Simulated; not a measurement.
# Re2Sn4La2, r2SCAN: a self-consistent calculation at fixed positions

Program: an electronic-structure code (development build), plane waves with its own PAW datasets. The cell is a known structure type with other elements put in, then strained and with its atoms displaced. It was generated, and needn't be a real material.

## Input

Lengths are in Å, energies in eV and positions fractional. Keys for the starting density, mixing and convergence are left out.

```yaml
crystal:
  lattice:
    - [4.280794, 0.000629, -0.002102]
    - [0.000629, 4.2607, 0.016488]
    - [-0.004944, 0.038775, 10.00192]
  atoms:
    - { symbol: Re, position: [0.76666, 0.160831, 0.001241] }
    - { symbol: Re, position: [0.271915, 0.790318, 0.977619] }
    - { symbol: Sn, position: [0.297607, 0.256116, 0.158662] }
    - { symbol: Sn, position: [0.800785, 0.753191, 0.860655] }
    - { symbol: La, position: [0.238381, 0.240804, 0.732494] }
    - { symbol: La, position: [0.801465, 0.724987, 0.24273] }
    - { symbol: Sn, position: [0.778789, 0.271074, 0.519466] }
    - { symbol: Sn, position: [0.20069, 0.735983, 0.501407] }
kpoints:
  mp_grid: { grid: [4, 4, 2], shift: [0.0, 0.5, 0.0] }
magnetization:
  spin_polarized: false
scf:
  occupations: { method: fermi_dirac }
  lower_state_search: "off"
hamiltonian:
  pseudopotentials: { kind: paw }
  xc: r2scan
basis:
  ecutwfc: 500
```

## Result

- Free energy: -58442.6449 eV per cell, -7305.3306 eV per atom (its zero depends on the PAW datasets)
- Energy extrapolated to zero smearing: -58442.5539 eV per cell
- Valence electrons: 108
- k-points at the start of the run: 16
- Spin: not polarised

Electrons near each atom are the smooth valence density's integral over a sphere (radii in Å: Re 1.40, Sn 1.40, La 1.40). The spheres may overlap, only waves up to 11 Å⁻¹ are summed, and the values aren't ionic charges.

| Atom | Electrons |
|---|---|
| Re 1 | 14.06 |
| Re 2 | 13.98 |
| Sn 3 | 12.65 |
| Sn 4 | 13.18 |
| La 5 | 8.39 |
| La 6 | 8.34 |
| Sn 7 | 12.44 |
| Sn 8 | 12.42 |

Long-wave Fourier components of the smooth valence density, as its integral over the cell times exp(-iG·r), in electrons:

| h k l | d, Å | Re | Im |
|---|---|---|---|
| 0 0 1 | 10.002 | 16.8 | 2.60 |
| 0 0 2 | 5.001 | 24.4 | -1.27 |
| 1 0 0 | 4.281 | 7.43 | -0.06 |
| 0 1 0 | 4.261 | 5.53 | 1.26 |
| 1 0 -1 | 3.937 | -1.20 | -1.73 |
| 1 0 1 | 3.934 | -8.17 | 5.20 |
| 0 1 1 | 3.931 | 5.44 | 4.85 |
| 0 1 -1 | 3.909 | 15.0 | 1.05 |
| 0 0 3 | 3.334 | -15.3 | 10.3 |
| 0 1 2 | 3.256 | -15.8 | 4.41 |
| 1 0 -2 | 3.254 | 14.4 | -1.53 |
| 1 0 2 | 3.250 | -8.95 | 6.58 |
| 0 1 -2 | 3.231 | 27.1 | 1.70 |
| 1 1 0 | 3.020 | 7.12 | 6.83 |

This state isn't known to be the ground state.
